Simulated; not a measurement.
# Si2DyRh3, r2SCAN: a self-consistent calculation at fixed positions

Program: an electronic-structure code (development build), plane waves with its own PAW datasets. The cell matches entry 1524205 of the Crystallography Open Database, at 0.984 times its volume per atom.

## Input

Lengths are in Å, energies in eV and positions fractional. Keys for the starting density, mixing and convergence are left out.

```yaml
crystal:
  lattice:
    - [5.45625583, 0.0, 0.0]
    - [-2.72812791, 4.72526076, 0.0]
    - [0.0, 0.0, 3.52180129]
  atoms:
    - { symbol: Si, position: [0.3333, 0.6667, 0.0] }
    - { symbol: Si, position: [0.6666, 0.3333, 0.0] }
    - { symbol: Dy, position: [0.0, 0.0, 0.0], spin: 5.0 }
    - { symbol: Rh, position: [0.5, 0.0, 0.5], spin: 1.0 }
    - { symbol: Rh, position: [0.5, 0.5, 0.5], spin: 1.0 }
    - { symbol: Rh, position: [0.0, 0.5, 0.5], spin: 1.0 }
kpoints:
  mp_grid: { grid: [4, 4, 5], shift: [0.0, 0.0, 0.5] }
magnetization:
  spin_polarized: true
scf:
  occupations: { method: fermi_dirac }
hamiltonian:
  pseudopotentials: { kind: paw }
  xc: r2scan
basis:
  ecutwfc: 500
```

## Result

- Free energy: -31148.4173 eV per cell, -5191.4029 eV per atom (its zero depends on the PAW datasets)
- Energy extrapolated to zero smearing: -31148.3725 eV per cell
- Valence electrons: 79
- k-points at the start of the run: 42 (the crystal's symmetry wasn't imposed)
- Spin: collinear
- Total spin moment of the cell: about 4.8 μB

Electrons near each atom are the smooth valence density's integral over a sphere (radii in Å: Si 1.40, Dy 1.40, Rh 1.40). The spheres may overlap, only waves up to 11 Å⁻¹ are summed, and the values aren't ionic charges. The spin moments are the program's own, from other spheres that don't overlap.

| Atom | Electrons | Spin moment, μB |
|---|---|---|
| Si 1 | 4.21 | -0.01 |
| Si 2 | 4.21 | -0.01 |
| Dy 3 | 17.75 | 4.78 |
| Rh 4 | 16.77 | -0.01 |
| Rh 5 | 16.77 | -0.01 |
| Rh 6 | 16.78 | -0.02 |

Long-wave Fourier components of the smooth valence density, as its integral over the cell times exp(-iG·r), in electrons:

| h k l | d, Å | Re | Im |
|---|---|---|---|
| 0 1 0 | 4.725 | -0.33 | 0.00 |
| 1 0 0 | 4.725 | -0.33 | 0.00 |
| 1 -1 0 | 4.725 | -0.33 | 0.00 |
| 0 0 1 | 3.522 | -19.2 | 0.00 |
| 0 1 1 | 2.824 | 21.3 | 0.00 |
| 0 1 -1 | 2.824 | 21.3 | 0.00 |
| 1 0 1 | 2.824 | 21.3 | 0.00 |
| 1 0 -1 | 2.824 | 21.3 | 0.00 |
| 1 -1 1 | 2.824 | 21.3 | 0.00 |
| 1 -1 -1 | 2.824 | 21.3 | 0.00 |
| 1 1 0 | 2.728 | 3.23 | 0.00 |
| 1 -2 0 | 2.728 | 3.22 | 0.00 |
| 2 -1 0 | 2.728 | 3.23 | 0.00 |
| 0 2 0 | 2.363 | 35.0 | 0.00 |

This state isn't known to be the ground state. An open f shell has many self-consistent states, and a run often ends in a higher one.
